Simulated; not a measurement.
# ZnCl, LDA: a self-consistent calculation at fixed positions

Program: an electronic-structure code (development build), plane waves with its own PAW datasets. The cell is a known structure type with other elements put in, at an estimated volume. It was generated, and needn't be a real material.

## Input

Lengths are in Å, energies in eV and positions fractional. Keys for the starting density, mixing and convergence are left out.

```yaml
crystal:
  lattice:
    - [3.458856, 0.0, 0.0]
    - [0.0, 3.458856, 0.0]
    - [0.0, 0.0, 3.458856]
  atoms:
    - { symbol: Zn, position: [0.0, 0.0, 0.0] }
    - { symbol: Cl, position: [0.5, 0.5, 0.5] }
kpoints:
  mp_grid: { grid: [5, 5, 5], shift: [0.0, 0.0, 0.0] }
magnetization:
  spin_polarized: false
scf:
  occupations: { method: fermi_dirac }
  lower_state_search: "off"
hamiltonian:
  pseudopotentials: { kind: paw }
  xc: lda
basis:
  ecutwfc: 420
```

## Result

- Free energy: -4290.3714 eV per cell, -2145.1857 eV per atom (its zero depends on the PAW datasets)
- Energy extrapolated to zero smearing: -4290.3553 eV per cell
- Valence electrons: 19
- k-points at the start of the run: 10
- Spin: not polarised

Electrons near each atom are the smooth valence density's integral over a sphere (radii in Å: Zn 1.40, Cl 1.28). The spheres may overlap, only waves up to 11 Å⁻¹ are summed, and the values aren't ionic charges.

| Atom | Electrons |
|---|---|
| Zn 1 | 10.76 |
| Cl 2 | 6.08 |

Long-wave Fourier components of the smooth valence density, as its integral over the cell times exp(-iG·r), in electrons:

| h k l | d, Å | Re | Im |
|---|---|---|---|
| 0 0 1 | 3.459 | 4.85 | 0.00 |
| 0 1 0 | 3.459 | 4.85 | 0.00 |
| 1 0 0 | 3.459 | 4.85 | 0.00 |
| 0 1 1 | 2.446 | 9.84 | 0.00 |
| 0 1 -1 | 2.446 | 9.84 | 0.00 |
| 1 0 1 | 2.446 | 9.84 | 0.00 |
| 1 0 -1 | 2.446 | 9.84 | 0.00 |
| 1 1 0 | 2.446 | 9.84 | 0.00 |
| 1 -1 0 | 2.446 | 9.84 | 0.00 |
| 1 1 1 | 1.997 | 5.09 | 0.00 |
| 1 1 -1 | 1.997 | 5.09 | 0.00 |
| 1 -1 1 | 1.997 | 5.09 | 0.00 |
| 1 -1 -1 | 1.997 | 5.09 | 0.00 |
| 0 0 2 | 1.729 | 6.38 | 0.00 |

This state isn't known to be the ground state.
